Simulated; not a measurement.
# Cl8Be4Si4, a composed functional: a self-consistent calculation at fixed positions

Program: an electronic-structure code (development build), plane waves with its own PAW datasets. The cell is a known structure type with other elements put in, then strained and with its atoms displaced. It was generated, and needn't be a real material.

## Input

Lengths are in Å, energies in eV and positions fractional. Keys for the starting density, mixing and convergence are left out.

```yaml
crystal:
  lattice:
    - [6.320294, -0.066347, -0.020646]
    - [-0.076612, 7.052339, -0.061622]
    - [-0.019389, -0.050117, 6.003866]
  atoms:
    - { symbol: Cl, position: [0.099358, 0.131308, 0.371119] }
    - { symbol: Cl, position: [0.91893, 0.859965, 0.862695] }
    - { symbol: Cl, position: [0.410121, 0.617241, 0.879617] }
    - { symbol: Cl, position: [0.571203, 0.364867, 0.374485] }
    - { symbol: Be, position: [0.08132, 0.627046, 0.004336] }
    - { symbol: Be, position: [0.931458, 0.372961, 0.499612] }
    - { symbol: Be, position: [0.416449, 0.134893, 0.509763] }
    - { symbol: Be, position: [0.567884, 0.875973, 0.99898] }
    - { symbol: Cl, position: [0.08996, 0.629507, 0.365682] }
    - { symbol: Cl, position: [0.934995, 0.383691, 0.888035] }
    - { symbol: Cl, position: [0.422141, 0.10742, 0.87274] }
    - { symbol: Cl, position: [0.583557, 0.866695, 0.369047] }
    - { symbol: Si, position: [0.085928, 0.116161, 0.996582] }
    - { symbol: Si, position: [0.909925, 0.865126, 0.479445] }
    - { symbol: Si, position: [0.406797, 0.63547, 0.498577] }
    - { symbol: Si, position: [0.569716, 0.369316, 0.01081] }
kpoints:
  mp_grid: { grid: [3, 3, 3], shift: [0.5, 0.5, 0.0] }
magnetization:
  spin_polarized: false
scf:
  occupations: { method: fermi_dirac }
  lower_state_search: "off"
hamiltonian:
  pseudopotentials: { kind: paw }
  xc: { exchange: { slater: 0.53, pbe: 0.47 }, correlation: pbe }
basis:
  ecutwfc: 420
```

## Result

- Free energy: -11202.9996 eV per cell, -700.1875 eV per atom (its zero depends on the PAW datasets)
- Energy extrapolated to zero smearing: -11202.8416 eV per cell
- Valence electrons: 80
- k-points at the start of the run: 14
- Spin: not polarised

Electrons near each atom are the smooth valence density's integral over a sphere (radii in Å: Cl 1.28, Be 1.31, Si 1.40). The spheres may overlap, only waves up to 11 Å⁻¹ are summed, and the values aren't ionic charges.

| Atom | Electrons |
|---|---|
| Cl 1 | 6.39 |
| Cl 2 | 6.37 |
| Cl 3 | 6.41 |
| Cl 4 | 6.40 |
| Be 5 | 2.07 |
| Be 6 | 1.67 |
| Be 7 | 1.95 |
| Be 8 | 1.90 |
| Cl 9 | 6.49 |
| Cl 10 | 6.37 |
| Cl 11 | 6.46 |
| Cl 12 | 6.47 |
| Si 13 | 3.66 |
| Si 14 | 3.76 |
| Si 15 | 3.82 |
| Si 16 | 3.69 |

Long-wave Fourier components of the smooth valence density, as its integral over the cell times exp(-iG·r), in electrons:

| h k l | d, Å | Re | Im |
|---|---|---|---|
| 0 1 0 | 7.050 | -0.23 | 1.07 |
| 1 0 0 | 6.319 | -0.37 | -2.34 |
| 0 0 1 | 6.003 | 0.60 | -1.07 |
| 1 -1 0 | 4.757 | 2.64 | -0.26 |
| 1 1 0 | 4.656 | 1.11 | 1.17 |
| 0 1 -1 | 4.610 | -0.02 | -3.35 |
| 0 1 1 | 4.532 | -1.12 | -2.79 |
| 1 0 -1 | 4.367 | 0.68 | -0.42 |
| 1 0 1 | 4.338 | 0.44 | 0.32 |
| 1 -1 1 | 3.740 | -0.92 | -1.52 |
| 1 -1 -1 | 3.716 | -1.31 | -0.68 |
| 1 1 -1 | 3.709 | -0.27 | -1.11 |
| 1 1 1 | 3.651 | -0.38 | -2.04 |
| 0 2 0 | 3.525 | -0.98 | 0.05 |

This state isn't known to be the ground state.
